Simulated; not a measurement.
# Bi2Pd4O8Ca2, r2SCAN: a self-consistent calculation at fixed positions

Program: an electronic-structure code (development build), plane waves with its own PAW datasets. The cell is a slab in vacuum. It was generated, and needn't be a real material.

## Input

Lengths are in Å, energies in eV and positions fractional. Keys for the starting density, mixing and convergence are left out.

```yaml
crystal:
  lattice:
    - [4.569557, 0.0, 0.0]
    - [-0.559565, -7.391057, 0.0]
    - [0.0, 0.0, 22.6606995]
  atoms:
    - { symbol: Bi, position: [0.518918, 0.265532, 0.61823158] }
    - { symbol: Bi, position: [0.513843, 0.766637, 0.46288585] }
    - { symbol: Pd, position: [0.01416, 0.01759, 0.54696042] }
    - { symbol: Pd, position: [0.009093, 0.013076, 0.38348672] }
    - { symbol: Pd, position: [0.000424, 0.495641, 0.38621884] }
    - { symbol: Pd, position: [0.005735, 0.518176, 0.54497892] }
    - { symbol: O, position: [0.241653, 0.99819, 0.62490125] }
    - { symbol: O, position: [0.236123, 0.268395, 0.39298234] }
    - { symbol: O, position: [0.291812, 0.544287, 0.6203085] }
    - { symbol: O, position: [0.253703, 0.26603, 0.53927376] }
    - { symbol: O, position: [0.790246, 0.029883, 0.46434971] }
    - { symbol: O, position: [0.787128, 0.762602, 0.55402448] }
    - { symbol: O, position: [0.770198, 0.48836, 0.46124229] }
    - { symbol: O, position: [0.756334, 0.754377, 0.37509875] }
    - { symbol: Ca, position: [0.519747, 0.268163, 0.46531104] }
    - { symbol: Ca, position: [0.509196, 0.77598, 0.62159266] }
kpoints:
  mp_grid: { grid: [4, 3, 1], shift: [0.5, 0.5, 0.0] }
magnetization:
  spin_polarized: false
scf:
  occupations: { method: fermi_dirac }
  lower_state_search: "off"
hamiltonian:
  pseudopotentials: { kind: paw }
  xc: r2scan
efield:
  axis: 3
  dipole_correction: true
basis:
  ecutwfc: 500
```

## Result

- Free energy: -60950.2491 eV per cell, -3809.3906 eV per atom (its zero depends on the PAW datasets)
- Energy extrapolated to zero smearing: -60950.1341 eV per cell
- Valence electrons: 170
- k-points at the start of the run: 6
- Spin: not polarised

Electrons near each atom are the smooth valence density's integral over a sphere (radii in Å: Bi 1.40, Pd 1.40, O 0.95, Ca 1.40). The spheres may overlap, only waves up to 11 Å⁻¹ are summed, and the values aren't ionic charges.

| Atom | Electrons |
|---|---|
| Bi 1 | 12.69 |
| Bi 2 | 12.62 |
| Pd 3 | 17.37 |
| Pd 4 | 17.10 |
| Pd 5 | 17.14 |
| Pd 6 | 17.16 |
| O 7 | 5.64 |
| O 8 | 5.60 |
| O 9 | 5.66 |
| O 10 | 5.69 |
| O 11 | 5.64 |
| O 12 | 5.69 |
| O 13 | 5.70 |
| O 14 | 5.51 |
| Ca 15 | 9.24 |
| Ca 16 | 9.20 |

Long-wave Fourier components of the smooth valence density, as its integral over the cell times exp(-iG·r), in electrons:

| h k l | d, Å | Re | Im |
|---|---|---|---|
| 0 0 1 | 22.661 | -144 | -1.19 |
| 0 0 2 | 11.330 | 78.3 | 0.96 |
| 0 0 3 | 7.554 | -7.65 | 1.83 |
| 0 1 0 | 7.391 | -0.11 | -1.73 |
| 0 1 1 | 7.027 | 1.72 | 2.07 |
| 0 1 -1 | 7.027 | -0.82 | 0.62 |
| 0 1 2 | 6.190 | -2.49 | -1.58 |
| 0 1 -2 | 6.190 | 0.26 | 0.83 |
| 0 0 4 | 5.665 | -36.5 | -7.26 |
| 0 1 3 | 5.283 | 1.66 | 0.46 |
| 0 1 -3 | 5.283 | 1.04 | -2.09 |
| 1 0 0 | 4.556 | 24.7 | 0.51 |
| 0 0 5 | 4.532 | 41.5 | 13.7 |
| 0 1 4 | 4.496 | 0.10 | 0.92 |

This state isn't known to be the ground state.
